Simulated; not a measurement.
# Zn8Hg8Ba8, r2SCAN: a self-consistent calculation at fixed positions

Program: an electronic-structure code (development build), plane waves with its own PAW datasets. The cell is disordered. It was generated, and needn't be a real material.

## Input

Lengths are in Å, energies in eV and positions fractional. Keys for the starting density, mixing and convergence are left out.

```yaml
crystal:
  lattice:
    - [9.859979, 0.591584, 0.80915]
    - [-0.256741, 8.874327, 1.069431]
    - [2.15395, -1.008096, 9.151747]
  atoms:
    - { symbol: Zn, position: [0.655955, 0.466331, 0.765565] }
    - { symbol: Zn, position: [0.118513, 0.73911, 0.288834] }
    - { symbol: Zn, position: [0.662959, 0.557967, 0.186208] }
    - { symbol: Zn, position: [0.841289, 0.742083, 0.460244] }
    - { symbol: Zn, position: [0.482741, 0.217846, 0.157191] }
    - { symbol: Zn, position: [0.809605, 0.017713, 0.633181] }
    - { symbol: Zn, position: [0.047908, 0.165848, 0.619369] }
    - { symbol: Zn, position: [0.270008, 0.908986, 0.700744] }
    - { symbol: Hg, position: [0.536625, 0.023558, 0.606129] }
    - { symbol: Hg, position: [0.477295, 0.796251, 0.300087] }
    - { symbol: Hg, position: [0.43763, 0.252228, 0.827136] }
    - { symbol: Hg, position: [0.748283, 0.282594, 0.961635] }
    - { symbol: Hg, position: [0.217388, 0.83431, 0.995747] }
    - { symbol: Hg, position: [0.219069, 0.955162, 0.431898] }
    - { symbol: Hg, position: [0.886195, 0.860261, 0.928902] }
    - { symbol: Hg, position: [0.188677, 0.201139, 0.251642] }
    - { symbol: Ba, position: [0.874025, 0.370295, 0.439686] }
    - { symbol: Ba, position: [0.073997, 0.640929, 0.636486] }
    - { symbol: Ba, position: [0.002162, 0.553859, 0.05497] }
    - { symbol: Ba, position: [0.737306, 0.042776, 0.2545] }
    - { symbol: Ba, position: [0.078285, 0.153387, 0.950549] }
    - { symbol: Ba, position: [0.552211, 0.925009, 0.942011] }
    - { symbol: Ba, position: [0.389213, 0.541256, 0.066025] }
    - { symbol: Ba, position: [0.361933, 0.319046, 0.507414] }
kpoints:
  mp_grid: { grid: [2, 2, 2], shift: [0.5, 0.5, 0.0] }
magnetization:
  spin_polarized: false
scf:
  occupations: { method: fermi_dirac }
  lower_state_search: "off"
hamiltonian:
  pseudopotentials: { kind: paw }
  xc: r2scan
basis:
  ecutwfc: 500
```

## Result

- Free energy: -184945.1009 eV per cell, -7706.0459 eV per atom (its zero depends on the PAW datasets)
- Energy extrapolated to zero smearing: -184944.8279 eV per cell
- Valence electrons: 336
- k-points at the start of the run: 4
- Spin: not polarised

Electrons near each atom are the smooth valence density's integral over a sphere (radii in Å: Zn 1.40, Hg 1.40, Ba 1.40). The spheres may overlap, only waves up to 11 Å⁻¹ are summed, and the values aren't ionic charges.

| Atom | Electrons |
|---|---|
| Zn 1 | 11.00 |
| Zn 2 | 11.13 |
| Zn 3 | 11.00 |
| Zn 4 | 10.97 |
| Zn 5 | 11.15 |
| Zn 6 | 11.01 |
| Zn 7 | 11.08 |
| Zn 8 | 11.08 |
| Hg 9 | 18.65 |
| Hg 10 | 18.60 |
| Hg 11 | 18.62 |
| Hg 12 | 18.59 |
| Hg 13 | 18.67 |
| Hg 14 | 18.65 |
| Hg 15 | 18.61 |
| Hg 16 | 18.60 |
| Ba 17 | 7.37 |
| Ba 18 | 7.35 |
| Ba 19 | 7.40 |
| Ba 20 | 7.37 |
| Ba 21 | 7.40 |
| Ba 22 | 7.38 |
| Ba 23 | 7.40 |
| Ba 24 | 7.34 |

Long-wave Fourier components of the smooth valence density, as its integral over the cell times exp(-iG·r), in electrons:

| h k l | d, Å | Re | Im |
|---|---|---|---|
| 1 0 0 | 9.448 | -12.3 | -15.8 |
| 0 0 1 | 9.022 | 13.3 | -4.13 |
| 0 1 0 | 8.934 | 60.8 | -3.42 |
| 1 0 1 | 7.794 | -28.5 | 13.9 |
| 1 1 0 | 6.630 | 8.84 | -6.64 |
| 0 1 -1 | 6.378 | -47.7 | -23.7 |
| 1 -1 0 | 6.362 | -9.46 | -51.4 |
| 0 1 1 | 6.320 | -2.15 | 8.47 |
| 1 1 1 | 5.951 | 3.98 | 30.0 |
| 1 -1 1 | 5.798 | 14.3 | -19.3 |
| 1 0 -1 | 5.725 | 16.9 | 13.8 |
| 1 1 -1 | 4.889 | 61.7 | 8.99 |
| 2 0 1 | 4.820 | -24.5 | 12.1 |
| 1 -1 -1 | 4.754 | -12.5 | -6.70 |

This state isn't known to be the ground state.
